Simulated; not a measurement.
# Br2O2Yb2, LDA +U: a self-consistent calculation at fixed positions

Program: an electronic-structure code (development build), plane waves with its own PAW datasets. The cell is a known structure type with other elements put in, at an estimated volume. It was generated, and needn't be a real material.

## Input

Lengths are in Å, energies in eV and positions fractional. Keys for the starting density, mixing and convergence are left out.

```yaml
crystal:
  lattice:
    - [3.67918, 0.0, 0.0]
    - [0.0, 4.097615, 0.0]
    - [0.0, 0.0, 9.015312]
  atoms:
    - { symbol: Br, position: [0.25, 0.25, 0.16758] }
    - { symbol: Br, position: [0.75, 0.75, 0.83242] }
    - { symbol: O, position: [0.75, 0.75, 0.4679] }
    - { symbol: O, position: [0.25, 0.25, 0.5321] }
    - { symbol: Yb, position: [0.75, 0.25, 0.39341], spin: 1.0 }
    - { symbol: Yb, position: [0.25, 0.75, 0.60659], spin: -1.0 }
kpoints:
  mp_grid: { grid: [5, 5, 2], shift: [0.0, 0.5, 0.5] }
magnetization:
  spin_polarized: true
scf:
  occupations: { method: fermi_dirac }
hamiltonian:
  pseudopotentials: { kind: paw }
  xc: lda
  hubbard:
    projectors: all-electron-ortho-atomic
    sites: [{ species: Yb, l: f, u_eff: 4.0 }]
    double_counting: amf
basis:
  ecutwfc: 420
```

## Result

- Free energy: -33631.4299 eV per cell, -5605.2383 eV per atom (its zero depends on the PAW datasets)
- Energy extrapolated to zero smearing: -33631.4294 eV per cell
- Valence electrons: 74
- k-points at the start of the run: 9
- Spin: collinear
- Total spin moment of the cell: about 0.0 μB

Electrons near each atom are the smooth valence density's integral over a sphere (radii in Å: Br 1.40, O 0.95, Yb 1.40). The spheres may overlap, only waves up to 11 Å⁻¹ are summed, and the values aren't ionic charges. The spin moments are the program's own, from other spheres that don't overlap.

| Atom | Electrons | Spin moment, μB |
|---|---|---|
| Br 1 | 6.11 | 0.00 |
| Br 2 | 6.11 | 0.00 |
| O 3 | 5.76 | 0.00 |
| O 4 | 5.76 | 0.00 |
| Yb 5 | 22.20 | 0.97 |
| Yb 6 | 22.20 | -0.97 |

Long-wave Fourier components of the smooth valence density, as the integral over the cell of the density times exp(-iG·r), in electrons:

| h k l | d, Å | Re | Im |
|---|---|---|---|
| 0 0 1 | 9.015 | -40.6 | 0.00 |
| 0 0 2 | 4.508 | 14.0 | 0.00 |
| 0 1 1 | 3.730 | -27.5 | 0.00 |
| 0 1 -1 | 3.730 | 27.5 | 0.00 |
| 1 0 1 | 3.406 | 17.3 | 0.00 |
| 1 0 -1 | 3.406 | -17.3 | 0.00 |
| 0 1 2 | 3.032 | 23.4 | 0.00 |
| 0 1 -2 | 3.032 | -23.4 | 0.00 |
| 0 0 3 | 3.005 | 0.51 | 0.00 |
| 1 0 2 | 2.850 | -38.5 | 0.00 |
| 1 0 -2 | 2.850 | 38.5 | 0.00 |
| 1 1 0 | 2.738 | 17.4 | 0.00 |
| 1 -1 0 | 2.738 | -17.4 | 0.00 |
| 1 1 1 | 2.619 | -17.3 | 0.00 |

This state isn't known to be the ground state.
